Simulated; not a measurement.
# Sb2MnSnTe4, PBE with spin-orbit coupling: a self-consistent calculation at fixed positions

Program: an electronic-structure code (development build), plane waves with its own PAW datasets. The cell is a known structure type with other elements put in, at an estimated volume. It was generated, and needn't be a real material.

## Input

Lengths are in Å, energies in eV and positions fractional. Keys for the starting density, mixing and convergence are left out.

```yaml
crystal:
  lattice:
    - [-4.186654, 4.186654, 3.521519]
    - [4.186654, -4.186654, 3.521519]
    - [4.186654, 4.186654, -3.521519]
  atoms:
    - { symbol: Sb, position: [0.5, 0.0, 0.5] }
    - { symbol: Sb, position: [0.0, 0.5, 0.5] }
    - { symbol: Mn, position: [0.5, 0.5, 0.0] }
    - { symbol: Sn, position: [0.0, 0.0, 0.0] }
    - { symbol: Te, position: [0.4262, 0.4262, 0.3588] }
    - { symbol: Te, position: [0.5738, 0.9326, 0.0] }
    - { symbol: Te, position: [0.0674, 0.0674, 0.6412] }
    - { symbol: Te, position: [0.9326, 0.5738, 0.0] }
kpoints:
  mp_grid: { grid: [4, 4, 3], shift: [0.0, 0.0, 0.0] }
magnetization:
  noncollinear: true
  spin_orbit: true
scf:
  occupations: { method: fermi_dirac, width: 0.0141 }
hamiltonian:
  pseudopotentials: { kind: paw_fr }
  xc: pbe
basis:
  ecutwfc: 420
```

## Result

- Free energy: -50826.3960 eV per cell, -6353.2995 eV per atom (its zero depends on the PAW datasets)
- Energy extrapolated to zero smearing: -50826.3909 eV per cell
- Valence electrons: 123
- k-points at the start of the run: 17
- Spin: spinor wavefunctions, with every site's spin moment under 0.01 μB

Electrons near each atom are the smooth valence density's integral over a sphere (radii in Å: Sb 1.40, Mn 1.40, Sn 1.40, Te 1.40). The spheres may overlap, only waves up to 11 Å⁻¹ are summed, and the values aren't ionic charges.

| Atom | Electrons |
|---|---|
| Sb 1 | 12.81 |
| Sb 2 | 12.81 |
| Mn 3 | 14.09 |
| Sn 4 | 12.33 |
| Te 5 | 14.04 |
| Te 6 | 14.04 |
| Te 7 | 14.04 |
| Te 8 | 14.04 |

Long-wave Fourier components of the smooth valence density, as its integral over the cell times exp(-iG·r), in electrons:

| h k l | d, Å | Re | Im |
|---|---|---|---|
| 0 0 1 | 5.921 | 9.84 | 0.00 |
| 1 -1 0 | 5.921 | 9.84 | 0.00 |
| 0 1 0 | 5.390 | -1.32 | 0.00 |
| 0 1 -1 | 5.390 | -1.32 | 0.00 |
| 1 0 0 | 5.390 | -1.32 | 0.00 |
| 1 0 -1 | 5.390 | -1.32 | 0.00 |
| 1 -1 1 | 4.187 | 14.6 | 0.00 |
| 1 -1 -1 | 4.187 | 14.6 | 0.00 |
| 1 1 -1 | 3.522 | -2.18 | 0.00 |
| 2 -1 -1 | 3.306 | -2.42 | -28.4 |
| 0 1 1 | 3.306 | -2.41 | 28.4 |
| 0 1 -2 | 3.306 | -2.42 | 28.4 |
| 1 0 1 | 3.306 | -2.41 | 28.4 |
| 1 0 -2 | 3.306 | -2.42 | 28.4 |

A later search on this cell and these settings reached a state 260 meV per atom lower, so the state above isn't the ground state.
